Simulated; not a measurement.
# Co3SmSiB, PBE: a self-consistent calculation at fixed positions

Program: an electronic-structure code (development build), plane waves with its own PAW datasets. The cell is a crystal's, with a point defect. It was generated, and needn't be a real material.

## Input

Lengths are in Å, energies in eV and positions fractional. Keys for the starting density, mixing and convergence are left out.

```yaml
crystal:
  lattice:
    - [5.297653, -0.001544, 0.045585]
    - [-2.650164, 4.536067, -0.090216]
    - [0.026718, -0.045631, 3.100199]
  atoms:
    - { symbol: Co, position: [0.474695, 0.006369, 0.462107] }
    - { symbol: Co, position: [0.482196, 0.497555, 0.528438] }
    - { symbol: Co, position: [0.064577, 0.589929, 0.50225] }
    - { symbol: Sm, position: [0.048737, 0.000967, 0.860799] }
    - { symbol: Si, position: [0.29818, 0.600457, 0.038278] }
    - { symbol: B, position: [0.71078, 0.341488, 0.000223] }
kpoints:
  mp_grid: { grid: [4, 4, 6], shift: [0.0, 0.5, 0.0] }
magnetization:
  spin_polarized: false
scf:
  occupations: { method: fermi_dirac }
  lower_state_search: "off"
hamiltonian:
  pseudopotentials: { kind: paw }
  xc: pbe
basis:
  ecutwfc: 420
```

## Result

- Free energy: -24409.1473 eV per cell, -4068.1912 eV per atom (its zero depends on the PAW datasets)
- Energy extrapolated to zero smearing: -24408.7799 eV per cell
- Valence electrons: 74
- k-points at the start of the run: 48
- Spin: not polarised

Electrons near each atom are the smooth valence density's integral over a sphere (radii in Å: Co 1.39, Sm 1.40, Si 1.40, B 1.15). The spheres may overlap, only waves up to 11 Å⁻¹ are summed, and the values aren't ionic charges.

| Atom | Electrons |
|---|---|
| Co 1 | 17.25 |
| Co 2 | 17.40 |
| Co 3 | 17.91 |
| Sm 4 | 14.07 |
| Si 5 | 5.55 |
| B 6 | 2.62 |

Long-wave Fourier components of the smooth valence density, as its integral over the cell times exp(-iG·r), in electrons:

| h k l | d, Å | Re | Im |
|---|---|---|---|
| 1 -1 0 | 4.574 | -5.26 | -6.69 |
| 1 0 0 | 4.573 | -5.63 | -13.7 |
| 0 1 0 | 4.534 | -3.71 | 6.64 |
| 0 0 1 | 3.099 | -29.6 | 5.99 |
| 2 -1 0 | 2.648 | -4.17 | -0.26 |
| 1 -2 0 | 2.626 | -5.59 | 1.18 |
| 1 1 0 | 2.625 | 2.03 | 7.69 |
| 1 -1 1 | 2.602 | 16.0 | 11.6 |
| 0 1 -1 | 2.594 | 13.7 | -6.97 |
| 1 0 -1 | 2.566 | 14.3 | 0.47 |
| 1 0 1 | 2.565 | 17.1 | 12.8 |
| 1 -1 -1 | 2.531 | 13.5 | -8.48 |
| 0 1 1 | 2.524 | 13.4 | -5.27 |
| 2 -2 0 | 2.287 | 35.2 | 6.54 |

This state isn't known to be the ground state.
